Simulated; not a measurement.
# In4Bi2, a composed functional: a self-consistent calculation at fixed positions

Program: an electronic-structure code (development build), plane waves with its own PAW datasets. The cell is strained, with displaced atoms. It was generated, and needn't be a real material.

## Input

Lengths are in Å, energies in eV and positions fractional. Keys for the starting density, mixing and convergence are left out.

```yaml
crystal:
  lattice:
    - [5.565176, -0.000242, 0.00528]
    - [-2.782797, 4.832121, -0.018976]
    - [0.006306, -0.022529, 6.640607]
  atoms:
    - { symbol: In, position: [0.017459, 0.978909, 0.014333] }
    - { symbol: In, position: [0.943137, 0.943984, 0.490329] }
    - { symbol: In, position: [0.258824, 0.616505, 0.759213] }
    - { symbol: In, position: [0.648322, 0.381227, 0.243698] }
    - { symbol: Bi, position: [0.366897, 0.664149, 0.232862] }
    - { symbol: Bi, position: [0.662623, 0.313348, 0.720366] }
kpoints:
  mp_grid: { grid: [2, 2, 2], shift: [0, 0, 0] }
magnetization:
  spin_polarized: false
scf:
  occupations: { method: fermi_dirac }
hamiltonian:
  pseudopotentials: { kind: paw }
  xc:
    exchange: pbe
    correlation: pbe
    exx: { coeff: 0.23, omega: 0.146 }
basis:
  ecutwfc: 420
```

## Result

The hybrid ran on the mesh above. Its free energy and density were then corrected to a 4×4×3 mesh, by adding the change that a PBE run showed between the two meshes.

- Free energy: -47205.1936 eV per cell, -7867.5323 eV per atom (its zero depends on the PAW datasets)
- Valence electrons: 82
- k-points at the start of the run: 8
- Spin: not polarised

Electrons near each atom are the smooth valence density's integral over a sphere (radii in Å: In 1.40, Bi 1.40). The spheres may overlap, only waves up to 11 Å⁻¹ are summed, and the values aren't ionic charges.

| Atom | Electrons |
|---|---|
| In 1 | 11.29 |
| In 2 | 11.30 |
| In 3 | 11.34 |
| In 4 | 11.40 |
| Bi 5 | 12.85 |
| Bi 6 | 12.81 |

Long-wave Fourier components of the smooth valence density, as its integral over the cell times exp(-iG·r), in electrons:

| h k l | d, Å | Re | Im |
|---|---|---|---|
| 0 0 1 | 6.641 | 0.07 | -1.86 |
| 0 1 0 | 4.832 | -5.70 | 4.02 |
| 1 -1 0 | 4.823 | 2.61 | -2.92 |
| 1 0 0 | 4.822 | -0.57 | 1.73 |
| 0 1 -1 | 3.920 | -5.66 | 0.93 |
| 1 -1 1 | 3.912 | 1.22 | -8.56 |
| 1 0 -1 | 3.905 | -0.28 | -11.9 |
| 1 0 1 | 3.899 | 1.24 | -1.65 |
| 0 1 1 | 3.894 | 5.55 | 0.69 |
| 1 -1 -1 | 3.893 | -0.98 | 9.26 |
| 0 0 2 | 3.320 | -16.8 | -5.21 |
| 1 -2 0 | 2.788 | 39.5 | -4.84 |
| 1 1 0 | 2.788 | 38.5 | 8.07 |
| 2 -1 0 | 2.783 | 38.7 | 4.09 |

This state isn't known to be the ground state.
